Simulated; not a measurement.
# DyPd2RhB, PBE: a self-consistent calculation at fixed positions

Program: an electronic-structure code (development build), plane waves with its own PAW datasets. The cell is a crystal's, with a point defect. It was generated, and needn't be a real material.

## Input

Lengths are in Å, energies in eV and positions fractional. Keys for the starting density, mixing and convergence are left out.

```yaml
crystal:
  lattice:
    - [4.197392, 0.091234, 0.014765]
    - [0.091234, 4.118638, 0.027284]
    - [0.014765, 0.027284, 4.199329]
  atoms:
    - { symbol: Dy, position: [0.001191, 0.979783, 0.018755] }
    - { symbol: Pd, position: [0.997071, 0.503482, 0.496782] }
    - { symbol: Pd, position: [0.502767, 0.013604, 0.501641] }
    - { symbol: Rh, position: [0.475146, 0.499925, 0.007579] }
    - { symbol: B, position: [0.503009, 0.484497, 0.49498] }
kpoints:
  mp_grid: { grid: [4, 5, 4], shift: [0.0, 0.0, 0.5] }
magnetization:
  spin_polarized: false
scf:
  occupations: { method: fermi_dirac }
  lower_state_search: "off"
hamiltonian:
  pseudopotentials: { kind: paw }
  xc: pbe
basis:
  ecutwfc: 420
```

## Result

- Free energy: -31109.0512 eV per cell, -6221.8102 eV per atom (its zero depends on the PAW datasets)
- Energy extrapolated to zero smearing: -31108.6286 eV per cell
- Valence electrons: 76
- k-points at the start of the run: 40
- Spin: not polarised

Electrons near each atom are the smooth valence density's integral over a sphere (radii in Å: Dy 1.40, Pd 1.40, Rh 1.40, B 1.15). The spheres may overlap, only waves up to 11 Å⁻¹ are summed, and the values aren't ionic charges.

| Atom | Electrons |
|---|---|
| Dy 1 | 18.07 |
| Pd 2 | 17.61 |
| Pd 3 | 17.67 |
| Rh 4 | 16.51 |
| B 5 | 3.46 |

Long-wave Fourier components of the smooth valence density, as its integral over the cell times exp(-iG·r), in electrons:

| h k l | d, Å | Re | Im |
|---|---|---|---|
| 0 0 1 | 4.199 | -1.89 | -2.67 |
| 1 0 0 | 4.194 | 0.26 | -1.64 |
| 0 1 0 | 4.115 | -0.05 | 0.83 |
| 1 1 0 | 3.004 | 1.30 | 4.56 |
| 1 0 1 | 2.977 | 3.24 | -3.49 |
| 0 1 1 | 2.958 | 3.32 | 1.91 |
| 1 0 -1 | 2.958 | 3.40 | -0.91 |
| 0 1 -1 | 2.920 | 2.90 | 2.99 |
| 1 -1 0 | 2.875 | 1.15 | -1.45 |
| 1 1 1 | 2.460 | 37.8 | -0.09 |
| 1 1 -1 | 2.427 | 36.9 | 3.10 |
| 1 -1 -1 | 2.377 | 36.4 | 2.62 |
| 1 -1 1 | 2.367 | 36.0 | -0.50 |
| 0 0 2 | 2.099 | 32.5 | -2.63 |

This state isn't known to be the ground state.
